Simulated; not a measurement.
# Be2S8P2, a composed functional: a self-consistent calculation at fixed positions

Program: an electronic-structure code (development build), plane waves with its own PAW datasets. The cell is a known structure type with other elements put in, then strained and with its atoms displaced. It was generated, and needn't be a real material.

## Input

Lengths are in Å, energies in eV and positions fractional. Keys for the starting density, mixing and convergence are left out.

```yaml
crystal:
  lattice:
    - [5.480467, 3.641379, 0.014489]
    - [5.489135, -3.65437, 0.003646]
    - [0.19302, -0.009414, -6.178412]
  atoms:
    - { symbol: Be, position: [0.476336, 0.517584, 0.966817] }
    - { symbol: S, position: [0.88067, 0.387078, 0.844983] }
    - { symbol: S, position: [0.635329, 0.093859, 0.166583] }
    - { symbol: S, position: [0.384156, 0.831888, 0.798431] }
    - { symbol: S, position: [0.164334, 0.618001, 0.145674] }
    - { symbol: S, position: [0.632537, 0.625344, 0.285867] }
    - { symbol: S, position: [0.394838, 0.363955, 0.712514] }
    - { symbol: Be, position: [0.990013, 0.036113, 0.972281] }
    - { symbol: P, position: [0.517925, 0.048314, 0.827082] }
    - { symbol: P, position: [0.990554, 0.427985, 0.149835] }
    - { symbol: S, position: [0.10805, 0.151954, 0.289515] }
    - { symbol: S, position: [0.883605, 0.832591, 0.755349] }
kpoints:
  mp_grid: { grid: [3, 3, 3], shift: [0.5, 0.0, 0.5] }
magnetization:
  spin_polarized: false
scf:
  occupations: { method: fermi_dirac }
  lower_state_search: "off"
hamiltonian:
  pseudopotentials: { kind: paw }
  xc: { exchange: r2scan, correlation: pbe }
basis:
  ecutwfc: 500
```

## Result

- Free energy: -8952.8924 eV per cell, -746.0744 eV per atom (its zero depends on the PAW datasets)
- Energy extrapolated to zero smearing: -8952.7830 eV per cell
- Valence electrons: 62
- k-points at the start of the run: 14
- Spin: not polarised

Electrons near each atom are the smooth valence density's integral over a sphere (radii in Å: Be 1.31, S 1.32, P 1.39). The spheres may overlap, only waves up to 11 Å⁻¹ are summed, and the values aren't ionic charges.

| Atom | Electrons |
|---|---|
| Be 1 | 1.98 |
| S 2 | 5.43 |
| S 3 | 5.11 |
| S 4 | 5.59 |
| S 5 | 5.55 |
| S 6 | 5.08 |
| S 7 | 5.48 |
| Be 8 | 1.64 |
| P 9 | 5.14 |
| P 10 | 5.59 |
| S 11 | 5.62 |
| S 12 | 5.20 |

Long-wave Fourier components of the smooth valence density, as its integral over the cell times exp(-iG·r), in electrons:

| h k l | d, Å | Re | Im |
|---|---|---|---|
| 0 0 1 | 6.179 | 13.0 | 1.51 |
| 0 1 0 | 6.080 | -2.12 | -1.28 |
| 1 0 0 | 6.068 | -0.40 | 0.98 |
| 1 1 0 | 5.482 | -4.23 | -0.56 |
| 0 1 1 | 4.375 | -2.94 | 3.12 |
| 1 0 1 | 4.360 | 1.85 | -4.13 |
| 1 0 -1 | 4.300 | 1.60 | 5.96 |
| 0 1 -1 | 4.293 | 1.34 | -3.34 |
| 1 1 1 | 4.162 | -4.43 | 1.73 |
| 1 1 -1 | 4.042 | 3.26 | 1.38 |
| 1 -1 0 | 3.648 | -2.68 | 2.79 |
| 1 2 0 | 3.271 | -1.34 | 4.21 |
| 2 1 0 | 3.265 | -0.09 | -4.87 |
| 1 -1 -1 | 3.145 | -11.4 | 2.07 |

This state isn't known to be the ground state.
